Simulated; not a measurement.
# Nb2P2S2, a composed functional: a self-consistent calculation at fixed positions

Program: an electronic-structure code (development build), plane waves with its own PAW datasets. The cell is strained, with displaced atoms. It was generated, and needn't be a real material.

## Input

Lengths are in Å, energies in eV and positions fractional. Keys for the starting density, mixing and convergence are left out.

```yaml
crystal:
  lattice:
    - [0.003152, 0.000384, 4.596456]
    - [3.345276, -0.001458, 0.002293]
    - [1.668543, 5.798745, -2.296598]
  atoms:
    - { symbol: Nb, position: [0.655161, 0.899191, 0.224226] }
    - { symbol: Nb, position: [0.358523, 0.116443, 0.763667] }
    - { symbol: P, position: [0.208259, 0.569326, 0.998795] }
    - { symbol: P, position: [0.735556, 0.463177, 0.997289] }
    - { symbol: S, position: [0.218956, 0.839513, 0.397366] }
    - { symbol: S, position: [0.832239, 0.186261, 0.565374] }
kpoints:
  mp_grid: { grid: [3, 3, 2], shift: [0, 0, 0] }
magnetization:
  spin_polarized: false
scf:
  occupations: { method: fermi_dirac }
hamiltonian:
  pseudopotentials: { kind: paw }
  xc:
    exchange: pbe
    correlation: pbe
    exx: { coeff: 0.393, omega: 0.313 }
basis:
  ecutwfc: 420
```

## Result

The hybrid ran on the mesh above. Its free energy and density were then corrected to a 4×6×3 mesh, by adding the change that a PBE run showed between the two meshes.

- Free energy: -12433.0160 eV per cell, -2072.1693 eV per atom (its zero depends on the PAW datasets)
- Valence electrons: 48
- k-points at the start of the run: 10
- Spin: not polarised

Electrons near each atom are the smooth valence density's integral over a sphere (radii in Å: Nb 1.40, P 1.39, S 1.32). The spheres may overlap, only waves up to 11 Å⁻¹ are summed, and the values aren't ionic charges.

| Atom | Electrons |
|---|---|
| Nb 1 | 11.89 |
| Nb 2 | 11.78 |
| P 3 | 5.11 |
| P 4 | 5.55 |
| S 5 | 5.53 |
| S 6 | 5.62 |

Long-wave Fourier components of the smooth valence density, as its integral over the cell times exp(-iG·r), in electrons:

| h k l | d, Å | Re | Im |
|---|---|---|---|
| 0 0 1 | 5.800 | 1.97 | -0.78 |
| 1 0 0 | 4.273 | -7.71 | 0.13 |
| 1 0 -1 | 4.273 | -14.2 | 0.99 |
| 0 1 0 | 3.215 | 10.2 | -0.41 |
| 0 1 1 | 3.213 | 6.98 | 0.24 |
| 1 0 1 | 2.959 | 5.71 | 0.23 |
| 1 0 -2 | 2.959 | 1.93 | 0.75 |
| 0 0 2 | 2.900 | -6.76 | -0.29 |
| 1 1 0 | 2.707 | -6.64 | 0.03 |
| 1 -1 -1 | 2.703 | -8.94 | -0.75 |
| 0 1 -1 | 2.531 | -10.7 | 1.35 |
| 0 1 2 | 2.529 | -10.4 | -0.35 |
| 1 1 -1 | 2.453 | -5.85 | 1.46 |
| 1 1 1 | 2.452 | -1.22 | 0.36 |

This state isn't known to be the ground state.
